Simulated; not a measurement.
# Rb4Ge2S5Se, LDA: a self-consistent calculation at fixed positions

Program: an electronic-structure code (development build), plane waves with its own PAW datasets. The cell is a crystal's, with a point defect. It was generated, and needn't be a real material.

## Input

Lengths are in Å, energies in eV and positions fractional. Keys for the starting density, mixing and convergence are left out.

```yaml
crystal:
  lattice:
    - [-0.036387, 6.961439, 0.05942]
    - [6.72943, -3.516141, -0.133861]
    - [1.280794, 3.406664, -7.674842]
  atoms:
    - { symbol: Rb, position: [0.87261, 0.573037, 0.809877] }
    - { symbol: Rb, position: [0.122259, 0.442782, 0.190994] }
    - { symbol: Rb, position: [0.280672, 0.197308, 0.641366] }
    - { symbol: Rb, position: [0.728817, 0.792557, 0.359315] }
    - { symbol: Ge, position: [0.434197, 0.037827, 0.184326] }
    - { symbol: Ge, position: [0.566929, 0.950916, 0.824282] }
    - { symbol: S, position: [0.760398, 0.006244, 0.988532] }
    - { symbol: S, position: [0.259419, 0.99571, 0.001225] }
    - { symbol: S, position: [0.568124, 0.36727, 0.232224] }
    - { symbol: Se, position: [0.449329, 0.629403, 0.772832] }
    - { symbol: S, position: [0.220013, 0.829578, 0.38474] }
    - { symbol: S, position: [0.787568, 0.181051, 0.586935] }
kpoints:
  mp_grid: { grid: [3, 3, 3], shift: [0.0, 0.0, 0.5] }
magnetization:
  spin_polarized: false
scf:
  occupations: { method: fermi_dirac }
  lower_state_search: "off"
hamiltonian:
  pseudopotentials: { kind: paw }
  xc: lda
basis:
  ecutwfc: 420
```

## Result

- Free energy: -30855.6639 eV per cell, -2571.3053 eV per atom (its zero depends on the PAW datasets)
- Energy extrapolated to zero smearing: -30855.6639 eV per cell
- Valence electrons: 110
- k-points at the start of the run: 14
- Spin: not polarised

Electrons near each atom are the smooth valence density's integral over a sphere (radii in Å: Rb 1.40, Ge 1.40, S 1.32, Se 1.40). The spheres may overlap, only waves up to 11 Å⁻¹ are summed, and the values aren't ionic charges.

| Atom | Electrons |
|---|---|
| Rb 1 | 7.45 |
| Rb 2 | 7.45 |
| Rb 3 | 7.46 |
| Rb 4 | 7.46 |
| Ge 5 | 13.70 |
| Ge 6 | 13.48 |
| S 7 | 5.39 |
| S 8 | 5.39 |
| S 9 | 5.25 |
| Se 10 | 15.12 |
| S 11 | 5.65 |
| S 12 | 5.31 |

Long-wave Fourier components of the smooth valence density, as its integral over the cell times exp(-iG·r), in electrons:

| h k l | d, Å | Re | Im |
|---|---|---|---|
| 0 0 1 | 7.683 | 11.6 | 8.81 |
| 0 1 0 | 6.600 | 16.3 | 8.22 |
| 1 -1 0 | 5.939 | -12.0 | 7.89 |
| 1 0 1 | 5.841 | -15.8 | -9.83 |
| 1 0 0 | 5.569 | -30.7 | -2.13 |
| 1 -1 1 | 5.542 | -29.6 | 8.32 |
| 0 1 1 | 5.527 | -2.53 | -4.17 |
| 0 1 -1 | 4.610 | 15.9 | 8.51 |
| 1 -1 -1 | 4.152 | 8.15 | -3.89 |
| 1 0 2 | 4.074 | 8.03 | 0.72 |
| 0 0 2 | 3.841 | -29.8 | 4.38 |
| 1 0 -1 | 3.805 | -1.79 | 8.00 |
| 1 -2 0 | 3.770 | -5.84 | -8.52 |
| 1 -1 2 | 3.762 | -5.07 | -4.59 |

This state isn't known to be the ground state.
